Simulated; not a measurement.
# Zr8C4S4, r2SCAN: a self-consistent calculation at fixed positions

Program: an electronic-structure code (development build), plane waves with its own PAW datasets. The cell is a slab in vacuum. It was generated, and needn't be a real material.

## Input

Lengths are in Å, energies in eV and positions fractional. Keys for the starting density, mixing and convergence are left out.

```yaml
crystal:
  lattice:
    - [3.448797, 0.0, 0.0]
    - [-0.009167, 12.320855, 0.0]
    - [0.0, 0.0, 20.37055263]
  atoms:
    - { symbol: Zr, position: [0.607689, 0.096412, 0.42655761] }
    - { symbol: Zr, position: [0.118718, 0.077866, 0.56273828] }
    - { symbol: Zr, position: [0.054997, 0.599584, 0.46622569] }
    - { symbol: Zr, position: [0.615678, 0.611667, 0.60937179] }
    - { symbol: Zr, position: [0.582203, 0.419789, 0.40371162] }
    - { symbol: Zr, position: [0.045382, 0.419351, 0.56493727] }
    - { symbol: Zr, position: [0.059037, 0.886984, 0.47380966] }
    - { symbol: Zr, position: [0.557473, 0.885127, 0.62236662] }
    - { symbol: C, position: [0.94679, 0.000801, 0.3782041] }
    - { symbol: C, position: [0.502536, 0.017202, 0.5076169] }
    - { symbol: C, position: [0.07965, 0.516943, 0.37763338] }
    - { symbol: C, position: [0.564786, 0.539219, 0.49753055] }
    - { symbol: S, position: [0.059988, 0.257274, 0.46857363] }
    - { symbol: S, position: [0.552758, 0.260769, 0.6145553] }
    - { symbol: S, position: [0.631033, 0.759136, 0.40438268] }
    - { symbol: S, position: [0.026228, 0.733396, 0.57155698] }
kpoints:
  mp_grid: { grid: [5, 2, 1], shift: [0.0, 0.0, 0.0] }
magnetization:
  spin_polarized: false
scf:
  occupations: { method: fermi_dirac }
hamiltonian:
  pseudopotentials: { kind: paw }
  xc: r2scan
basis:
  ecutwfc: 500
efield:
  axis: 3
  dipole_correction: true
```

## Result

- Free energy: -38192.1371 eV per cell, -2387.0086 eV per atom (its zero depends on the PAW datasets)
- Energy extrapolated to zero smearing: -38191.9473 eV per cell
- Valence electrons: 136
- k-points at the start of the run: 6
- Spin: not polarised

Electrons near each atom are the smooth valence density's integral over a sphere (radii in Å: Zr 1.40, C 1.06, S 1.32). The spheres may overlap, only waves up to 11 Å⁻¹ are summed, and the values aren't ionic charges.

| Atom | Electrons |
|---|---|
| Zr 1 | 10.63 |
| Zr 2 | 10.32 |
| Zr 3 | 10.80 |
| Zr 4 | 10.27 |
| Zr 5 | 10.13 |
| Zr 6 | 9.87 |
| Zr 7 | 10.00 |
| Zr 8 | 9.88 |
| C 9 | 3.58 |
| C 10 | 4.21 |
| C 11 | 3.77 |
| C 12 | 4.06 |
| S 13 | 5.39 |
| S 14 | 5.25 |
| S 15 | 5.27 |
| S 16 | 5.78 |

Long-wave Fourier components of the smooth valence density, as the integral over the cell of the density times exp(-iG·r), in electrons:

| h k l | d, Å | Re | Im |
|---|---|---|---|
| 0 0 1 | 20.371 | -117 | 5.02 |
| 0 1 0 | 12.321 | -2.04 | 7.07 |
| 0 1 1 | 10.543 | -3.40 | -3.43 |
| 0 1 -1 | 10.543 | 6.30 | -7.17 |
| 0 0 2 | 10.185 | 68.6 | -5.66 |
| 0 1 2 | 7.850 | 6.62 | -0.59 |
| 0 1 -2 | 7.850 | -6.20 | 3.43 |
| 0 0 3 | 6.790 | -16.1 | 1.21 |
| 0 2 0 | 6.160 | 21.3 | -3.09 |
| 0 1 3 | 5.947 | -6.11 | 1.74 |
| 0 1 -3 | 5.947 | 1.18 | 1.40 |
| 0 2 1 | 5.897 | -19.5 | -1.96 |
| 0 2 -1 | 5.897 | -17.9 | 9.90 |
| 0 2 2 | 5.271 | 13.2 | 2.06 |

This state isn't known to be the ground state.
